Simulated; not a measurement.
# O8TaRb3, r2SCAN: a self-consistent calculation at fixed positions

Program: an electronic-structure code (development build), plane waves with its own PAW datasets. The cell matches entry 1539332 of the Crystallography Open Database, at 1.035 times its volume per atom.

## Input

Lengths are in Å, energies in eV and positions fractional. Keys for the starting density, mixing and convergence are left out.

```yaml
crystal:
  lattice:
    - [-3.57075198, 3.57075198, 4.08158193]
    - [3.57075198, -3.57075198, 4.08158193]
    - [3.57075198, 3.57075198, -4.08158193]
  atoms:
    - { symbol: O, position: [0.339, 0.339, 0.272] }
    - { symbol: O, position: [0.661, 0.933, 0.0] }
    - { symbol: O, position: [0.067, 0.067, 0.728] }
    - { symbol: O, position: [0.933, 0.661, 0.0] }
    - { symbol: Ta, position: [0.0, 0.0, 0.0] }
    - { symbol: Rb, position: [0.5, 0.5, 0.0] }
    - { symbol: O, position: [0.272, 0.272, 0.428] }
    - { symbol: O, position: [0.728, 0.156, 0.0] }
    - { symbol: O, position: [0.844, 0.844, 0.572] }
    - { symbol: O, position: [0.156, 0.728, 0.0] }
    - { symbol: Rb, position: [0.75, 0.25, 0.5] }
    - { symbol: Rb, position: [0.25, 0.75, 0.5] }
kpoints:
  mp_grid: { grid: [4, 4, 4], shift: [0.5, 0.5, 0.5] }
magnetization:
  spin_polarized: false
scf:
  occupations: { method: methfessel_paxton, width: 0.1562 }
  lower_state_search: "off"
hamiltonian:
  pseudopotentials: { kind: paw }
  xc: r2scan
basis:
  ecutwfc: 500
```

## Result

- Free energy: -24322.8485 eV per cell, -2026.9040 eV per atom (its zero depends on the PAW datasets)
- Energy extrapolated to zero smearing: -24322.8485 eV per cell
- Valence electrons: 88
- k-points at the start of the run: 11
- Spin: not polarised

Electrons near each atom are the smooth valence density's integral over a sphere (radii in Å: O 0.95, Ta 1.40, Rb 1.40). The spheres may overlap, only waves up to 11 Å⁻¹ are summed, and the values aren't ionic charges.

| Atom | Electrons |
|---|---|
| O 1 | 5.76 |
| O 2 | 5.76 |
| O 3 | 5.76 |
| O 4 | 5.76 |
| Ta 5 | 11.06 |
| Rb 6 | 7.49 |
| O 7 | 5.73 |
| O 8 | 5.73 |
| O 9 | 5.73 |
| O 10 | 5.73 |
| Rb 11 | 7.49 |
| Rb 12 | 7.49 |

Long-wave Fourier components of the smooth valence density, as its integral over the cell times exp(-iG·r), in electrons:

| h k l | d, Å | Re | Im |
|---|---|---|---|
| 0 1 0 | 5.375 | 11.9 | 0.00 |
| 0 1 -1 | 5.375 | 11.9 | 0.00 |
| 1 0 0 | 5.375 | 11.9 | 0.00 |
| 1 0 -1 | 5.375 | 11.9 | 0.00 |
| 0 0 1 | 5.050 | 13.5 | 0.00 |
| 1 -1 0 | 5.050 | 13.5 | 0.00 |
| 1 1 -1 | 4.082 | 0.90 | 0.00 |
| 1 -1 1 | 3.571 | 2.74 | 0.00 |
| 1 -1 -1 | 3.571 | 2.74 | 0.00 |
| 0 2 -1 | 3.174 | 14.2 | -17.1 |
| 1 1 0 | 3.174 | 14.2 | 17.1 |
| 1 1 -2 | 3.174 | 14.2 | 17.1 |
| 2 0 -1 | 3.174 | 14.2 | -17.1 |
| 0 1 1 | 2.974 | -1.48 | 15.0 |

This state isn't known to be the ground state.
